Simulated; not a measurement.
# Rb3Se6Ge2Cs, PBE: a self-consistent calculation at fixed positions

Program: an electronic-structure code (development build), plane waves with its own PAW datasets. The cell is a crystal's, with a point defect. It was generated, and needn't be a real material.

## Input

Lengths are in Å, energies in eV and positions fractional. Keys for the starting density, mixing and convergence are left out.

```yaml
crystal:
  lattice:
    - [-0.003259, 6.973324, 0.233715]
    - [7.084305, -3.489834, -0.068651]
    - [-1.385511, 3.21737, -8.333234]
  atoms:
    - { symbol: Rb, position: [0.845242, 0.411473, 0.796546] }
    - { symbol: Rb, position: [0.179606, 0.553693, 0.207269] }
    - { symbol: Se, position: [0.073231, 0.787899, 0.584362] }
    - { symbol: Se, position: [0.835429, 0.169419, 0.390693] }
    - { symbol: Ge, position: [0.133646, 0.034951, 0.803035] }
    - { symbol: Ge, position: [0.941705, 0.963117, 0.16913] }
    - { symbol: Se, position: [0.268124, 0.963118, 0.992786] }
    - { symbol: Se, position: [0.665923, 0.963839, 0.979461] }
    - { symbol: Cs, position: [0.608348, 0.807246, 0.633514] }
    - { symbol: Rb, position: [0.441246, 0.220652, 0.394429] }
    - { symbol: Se, position: [0.294659, 0.340183, 0.764625] }
    - { symbol: Se, position: [0.727256, 0.650272, 0.235652] }
kpoints:
  mp_grid: { grid: [3, 3, 2], shift: [0.5, 0.0, 0.0] }
magnetization:
  spin_polarized: false
scf:
  occupations: { method: fermi_dirac }
  lower_state_search: "off"
hamiltonian:
  pseudopotentials: { kind: paw }
  xc: pbe
basis:
  ecutwfc: 420
```

## Result

- Free energy: -56885.2529 eV per cell, -4740.4377 eV per atom (its zero depends on the PAW datasets)
- Energy extrapolated to zero smearing: -56885.2430 eV per cell
- Valence electrons: 160
- k-points at the start of the run: 10
- Spin: not polarised

Electrons near each atom are the smooth valence density's integral over a sphere (radii in Å: Rb 1.40, Se 1.40, Ge 1.40, Cs 1.40). The spheres may overlap, only waves up to 11 Å⁻¹ are summed, and the values aren't ionic charges.

| Atom | Electrons |
|---|---|
| Rb 1 | 7.45 |
| Rb 2 | 7.44 |
| Se 3 | 15.02 |
| Se 4 | 15.06 |
| Ge 5 | 12.99 |
| Ge 6 | 12.98 |
| Se 7 | 15.07 |
| Se 8 | 14.87 |
| Cs 9 | 6.73 |
| Rb 10 | 7.49 |
| Se 11 | 15.10 |
| Se 12 | 15.01 |

Long-wave Fourier components of the smooth valence density, as its integral over the cell times exp(-iG·r), in electrons:

| h k l | d, Å | Re | Im |
|---|---|---|---|
| 0 0 1 | 8.427 | 11.8 | 2.32 |
| 0 1 0 | 6.981 | 38.2 | 5.72 |
| 1 0 0 | 6.089 | 20.6 | 1.10 |
| 1 -1 1 | 5.901 | 15.4 | 4.21 |
| 0 1 -1 | 5.886 | 11.5 | 2.52 |
| 1 -1 0 | 5.836 | 21.3 | -7.94 |
| 1 0 1 | 5.584 | 26.8 | -9.38 |
| 0 1 1 | 4.979 | 30.8 | 8.05 |
| 1 0 -1 | 4.470 | -40.9 | -4.76 |
| 1 -1 2 | 4.216 | -46.5 | -11.1 |
| 0 0 2 | 4.213 | -14.7 | 4.32 |
| 1 -1 -1 | 4.147 | -4.07 | 1.16 |
| 1 0 2 | 3.912 | -16.8 | -9.65 |
| 0 1 -2 | 3.911 | -4.66 | 4.67 |

This state isn't known to be the ground state.
